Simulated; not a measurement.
# Cs2Se6Y2Zn2Ge, PBE: a self-consistent calculation at fixed positions

Program: an electronic-structure code (development build), plane waves with its own PAW datasets. The cell is a crystal's, with a point defect. It was generated, and needn't be a real material.

## Input

Lengths are in Å, energies in eV and positions fractional. Keys for the starting density, mixing and convergence are left out.

```yaml
crystal:
  lattice:
    - [4.19604, 0.010298, 0.129155]
    - [2.078356, -8.035246, 0.109435]
    - [-0.340858, 0.061997, -11.18237]
  atoms:
    - { symbol: Cs, position: [0.742138, 0.507798, 0.756489] }
    - { symbol: Cs, position: [0.268105, 0.477455, 0.249009] }
    - { symbol: Se, position: [0.380609, 0.239187, 0.950073] }
    - { symbol: Se, position: [0.600096, 0.766337, 0.44362] }
    - { symbol: Se, position: [0.662565, 0.748235, 0.065873] }
    - { symbol: Se, position: [0.408891, 0.23875, 0.569927] }
    - { symbol: "Y", position: [0.005733, 0.006548, 0.990912] }
    - { symbol: "Y", position: [0.047906, 0.005056, 0.506195] }
    - { symbol: Se, position: [0.060003, 0.894723, 0.753466] }
    - { symbol: Se, position: [0.948232, 0.100081, 0.232791] }
    - { symbol: Zn, position: [0.432511, 0.090178, 0.758257] }
    - { symbol: Zn, position: [0.531753, 0.90663, 0.268914] }
    - { symbol: Ge, position: [0.219988, 0.666599, 0.962206] }
kpoints:
  mp_grid: { grid: [5, 3, 2], shift: [0.0, 0.0, 0.5] }
magnetization:
  spin_polarized: false
scf:
  occupations: { method: gaussian, width: 0.0176 }
  lower_state_search: "off"
hamiltonian:
  pseudopotentials: { kind: paw }
  xc: pbe
basis:
  ecutwfc: 420
```

## Result

- Free energy: -62799.8640 eV per cell, -4830.7588 eV per atom (its zero depends on the PAW datasets)
- Energy extrapolated to zero smearing: -62799.8640 eV per cell
- Valence electrons: 174
- k-points at the start of the run: 15
- Spin: not polarised

Electrons near each atom are the smooth valence density's integral over a sphere (radii in Å: Cs 1.40, Se 1.40, Y 1.40, Zn 1.40, Ge 1.40). The spheres may overlap, only waves up to 11 Å⁻¹ are summed, and the values aren't ionic charges.

| Atom | Electrons |
|---|---|
| Cs 1 | 6.70 |
| Cs 2 | 6.69 |
| Se 3 | 15.08 |
| Se 4 | 15.14 |
| Se 5 | 15.18 |
| Se 6 | 15.08 |
| Y 7 | 8.94 |
| Y 8 | 8.76 |
| Se 9 | 15.10 |
| Se 10 | 15.06 |
| Zn 11 | 11.30 |
| Zn 12 | 11.31 |
| Ge 13 | 13.01 |

Long-wave Fourier components of the smooth valence density, as its integral over the cell times exp(-iG·r), in electrons:

| h k l | d, Å | Re | Im |
|---|---|---|---|
| 0 0 1 | 11.166 | 15.2 | 4.13 |
| 0 1 0 | 8.040 | 44.2 | 10.5 |
| 0 1 -1 | 6.560 | -19.2 | 8.38 |
| 0 1 1 | 6.490 | 5.02 | 7.38 |
| 0 0 2 | 5.583 | 7.49 | 3.82 |
| 0 1 -2 | 4.610 | -6.11 | 9.21 |
| 0 1 2 | 4.562 | -23.7 | 7.13 |
| 1 0 0 | 4.060 | -16.4 | -13.3 |
| 1 1 0 | 4.049 | -8.52 | 4.78 |
| 0 2 0 | 4.020 | -18.4 | -10.6 |
| 1 0 -1 | 3.887 | -11.5 | -8.56 |
| 1 1 -1 | 3.885 | 24.6 | 7.13 |
| 0 2 -1 | 3.796 | -4.35 | -13.7 |
| 0 2 1 | 3.769 | -6.05 | -15.0 |

This state isn't known to be the ground state.
